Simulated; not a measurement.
# Ge8S8, PBE: a self-consistent calculation at fixed positions

Program: an electronic-structure code (development build), plane waves with its own PAW datasets. The cell is strained, with displaced atoms. It was generated, and needn't be a real material.

## Input

Lengths are in Å, energies in eV and positions fractional. Keys for the starting density, mixing and convergence are left out.

```yaml
crystal:
  lattice:
    - [10.245975, 0.166768, 0.006023]
    - [0.116514, 7.247077, 0.075819]
    - [0.00248, 0.044679, 4.225602]
  atoms:
    - { symbol: Ge, position: [0.372694, 0.122624, 0.176128] }
    - { symbol: Ge, position: [0.376586, 0.616284, 0.155252] }
    - { symbol: Ge, position: [0.123268, 0.378557, 0.649745] }
    - { symbol: Ge, position: [0.123673, 0.882687, 0.681717] }
    - { symbol: Ge, position: [0.874741, 0.120781, 0.334158] }
    - { symbol: Ge, position: [0.863641, 0.624154, 0.309254] }
    - { symbol: Ge, position: [0.626713, 0.374298, 0.839614] }
    - { symbol: Ge, position: [0.618914, 0.875342, 0.812232] }
    - { symbol: S, position: [0.146378, 0.116802, 0.102827] }
    - { symbol: S, position: [0.13787, 0.621003, 0.129833] }
    - { symbol: S, position: [0.355336, 0.391702, 0.606265] }
    - { symbol: S, position: [0.361491, 0.864162, 0.602933] }
    - { symbol: S, position: [0.633045, 0.127798, 0.383817] }
    - { symbol: S, position: [0.634348, 0.623174, 0.374737] }
    - { symbol: S, position: [0.863566, 0.372362, 0.881939] }
    - { symbol: S, position: [0.853868, 0.873503, 0.886683] }
kpoints:
  mp_grid: { grid: [2, 3, 4], shift: [0.5, 0.0, 0.5] }
magnetization:
  spin_polarized: false
scf:
  occupations: { method: fermi_dirac }
  lower_state_search: "off"
hamiltonian:
  pseudopotentials: { kind: paw }
  xc: pbe
basis:
  ecutwfc: 420
```

## Result

- Free energy: -41578.7416 eV per cell, -2598.6713 eV per atom (its zero depends on the PAW datasets)
- Energy extrapolated to zero smearing: -41578.7125 eV per cell
- Valence electrons: 160
- k-points at the start of the run: 12
- Spin: not polarised

Electrons near each atom are the smooth valence density's integral over a sphere (radii in Å: Ge 1.40, S 1.32). The spheres may overlap, only waves up to 11 Å⁻¹ are summed, and the values aren't ionic charges.

| Atom | Electrons |
|---|---|
| Ge 1 | 12.68 |
| Ge 2 | 12.69 |
| Ge 3 | 12.63 |
| Ge 4 | 12.64 |
| Ge 5 | 12.58 |
| Ge 6 | 12.72 |
| Ge 7 | 12.63 |
| Ge 8 | 12.65 |
| S 9 | 5.36 |
| S 10 | 5.28 |
| S 11 | 5.33 |
| S 12 | 5.31 |
| S 13 | 5.30 |
| S 14 | 5.32 |
| S 15 | 5.31 |
| S 16 | 5.33 |

Long-wave Fourier components of the smooth valence density, as its integral over the cell times exp(-iG·r), in electrons:

| h k l | d, Å | Re | Im |
|---|---|---|---|
| 1 0 0 | 10.242 | -1.18 | 0.13 |
| 0 1 0 | 7.243 | -0.49 | 0.16 |
| 1 1 0 | 6.006 | 0.38 | -1.24 |
| 1 -1 0 | 5.825 | 1.27 | 0.77 |
| 2 0 0 | 5.121 | -7.23 | -0.20 |
| 2 1 0 | 4.247 | 0.72 | -0.70 |
| 0 0 1 | 4.225 | 0.35 | -0.96 |
| 2 -1 0 | 4.119 | 1.58 | -0.69 |
| 1 0 1 | 3.907 | -14.6 | 0.54 |
| 1 0 -1 | 3.905 | -15.4 | 0.51 |
| 0 1 1 | 3.683 | -2.32 | 3.20 |
| 0 2 0 | 3.622 | 4.13 | -0.08 |
| 0 1 -1 | 3.616 | -0.43 | -0.39 |
| 1 1 1 | 3.485 | 3.01 | 1.51 |

This state isn't known to be the ground state.
